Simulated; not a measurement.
# ClSc2, r2SCAN: a self-consistent calculation at fixed positions

Program: an electronic-structure code (development build), plane waves with its own PAW datasets. The system is an isolated atom, molecule or cluster in a periodic box.

## Input

Lengths are in Å, energies in eV and positions fractional. Keys for the starting density, mixing and convergence are left out.

```yaml
crystal:
  lattice:
    - [11.299519, 0.0, 0.0]
    - [0.0, 11.299519, 0.0]
    - [0.0, 0.0, 11.299519]
  atoms:
    - { symbol: Cl, position: [0.5, 0.5, 0.5] }
    - { symbol: Sc, position: [0.649180779, 0.586129607, 0.373066854] }
    - { symbol: Sc, position: [0.649180779, 0.586129607, 0.626933146] }
kpoints:
  mp_grid: { grid: [1, 1, 1], shift: [0.0, 0.0, 0.0] }
magnetization:
  spin_polarized: true
scf:
  occupations: { method: cold, width: 0.0367 }
hamiltonian:
  pseudopotentials: { kind: paw }
  xc: r2scan
basis:
  ecutwfc: 500
```

## Result

- Free energy: -5361.9113 eV per cell, -1787.3038 eV per atom (its zero depends on the PAW datasets)
- Energy extrapolated to zero smearing: -5361.9113 eV per cell
- Valence electrons: 29
- k-points at the start of the run: 1 (the crystal's symmetry wasn't imposed)
- Spin: collinear
- Total spin moment of the cell: about 3.0 μB

Electrons near each atom are the smooth valence density's integral over a sphere (radii in Å: Cl 1.28, Sc 1.40). The spheres may overlap, only waves up to 11 Å⁻¹ are summed, and the values aren't ionic charges. The spin moments are the program's own, from other spheres that don't overlap.

| Atom | Electrons | Spin moment, μB |
|---|---|---|
| Cl 1 | 6.29 | 0.01 |
| Sc 2 | 9.46 | 0.66 |
| Sc 3 | 9.45 | 0.71 |

Long-wave Fourier components of the smooth valence density, as its integral over the cell times exp(-iG·r), in electrons:

| h k l | d, Å | Re | Im |
|---|---|---|---|
| 0 0 1 | 11.300 | -21.4 | 0.03 |
| 0 1 0 | 11.300 | -24.5 | 10.7 |
| 1 0 0 | 11.300 | -19.0 | 16.7 |
| 0 1 1 | 7.990 | 18.3 | -7.20 |
| 0 1 -1 | 7.990 | 18.3 | -7.14 |
| 1 0 1 | 7.990 | 14.6 | -11.2 |
| 1 0 -1 | 7.990 | 14.6 | -11.2 |
| 1 1 0 | 7.990 | 8.18 | -19.6 |
| 1 -1 0 | 7.990 | 24.5 | -7.56 |
| 1 1 1 | 6.524 | -7.23 | 13.2 |
| 1 1 -1 | 6.524 | -7.22 | 13.1 |
| 1 -1 1 | 6.524 | -18.3 | 5.15 |
| 1 -1 -1 | 6.524 | -18.3 | 5.07 |
| 0 0 2 | 5.650 | 5.88 | 0.05 |

This state isn't known to be the ground state.
